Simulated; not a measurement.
# C4O4, PBE: a self-consistent calculation at fixed positions

Program: an electronic-structure code (development build), plane waves with its own PAW datasets. The cell is strained, with displaced atoms. It was generated, and needn't be a real material.

## Input

Lengths are in Å, energies in eV and positions fractional. Keys for the starting density, mixing and convergence are left out.

```yaml
crystal:
  lattice:
    - [5.56798812, 0.10391939, -0.06267129]
    - [0.10391939, 5.8290316, 0.11619088]
    - [-0.06267129, 0.11619088, 5.79775089]
  atoms:
    - { symbol: C, position: [0.97757407, 0.97525836, 0.94539175] }
    - { symbol: C, position: [0.5397799, 0.03205353, 0.45137173] }
    - { symbol: C, position: [0.486136, 0.54104134, 0.03817612] }
    - { symbol: C, position: [0.07213345, 0.46181032, 0.55598788] }
    - { symbol: O, position: [0.08275654, 0.09117366, 0.06875669] }
    - { symbol: O, position: [0.43726252, 0.95345679, 0.56146894] }
    - { symbol: O, position: [0.57410387, 0.43140436, 0.91864511] }
    - { symbol: O, position: [0.89341722, 0.58104575, 0.42801568] }
kpoints:
  mp_grid: { grid: [3, 3, 3], shift: [0.0, 0.0, 0.5] }
magnetization:
  spin_polarized: false
scf:
  occupations: { method: fermi_dirac, width: 0.1371 }
  lower_state_search: "off"
hamiltonian:
  pseudopotentials: { kind: paw }
  xc: pbe
basis:
  ecutwfc: 420
```

## Result

- Free energy: -3262.1236 eV per cell, -407.7654 eV per atom (its zero depends on the PAW datasets)
- Energy extrapolated to zero smearing: -3262.1236 eV per cell
- Valence electrons: 40
- k-points at the start of the run: 14
- Spin: not polarised

Electrons near each atom are the smooth valence density's integral over a sphere (radii in Å: C 1.06, O 0.95). The spheres may overlap, only waves up to 11 Å⁻¹ are summed, and the values aren't ionic charges.

| Atom | Electrons |
|---|---|
| C 1 | 4.53 |
| C 2 | 5.69 |
| C 3 | 5.07 |
| C 4 | 3.60 |
| O 5 | 5.92 |
| O 6 | 6.33 |
| O 7 | 6.11 |
| O 8 | 5.57 |

Long-wave Fourier components of the smooth valence density, as its integral over the cell times exp(-iG·r), in electrons:

| h k l | d, Å | Re | Im |
|---|---|---|---|
| 0 1 0 | 5.822 | 0.26 | -1.06 |
| 0 0 1 | 5.793 | -0.18 | 0.40 |
| 1 0 0 | 5.564 | -1.27 | 0.68 |
| 0 1 1 | 4.193 | -0.40 | -5.93 |
| 1 1 0 | 4.099 | -1.26 | -6.25 |
| 1 0 -1 | 4.060 | 0.58 | 3.24 |
| 0 1 -1 | 4.026 | -1.34 | -4.99 |
| 1 0 1 | 3.967 | 1.39 | -4.82 |
| 1 -1 0 | 3.950 | 1.71 | -5.83 |
| 1 1 1 | 3.365 | 21.0 | 0.25 |
| 1 -1 -1 | 3.333 | 20.9 | 1.56 |
| 1 1 -1 | 3.328 | 22.9 | -3.75 |
| 1 -1 1 | 3.199 | 20.3 | -0.24 |
| 0 2 0 | 2.911 | 17.7 | -2.20 |

This state isn't known to be the ground state.
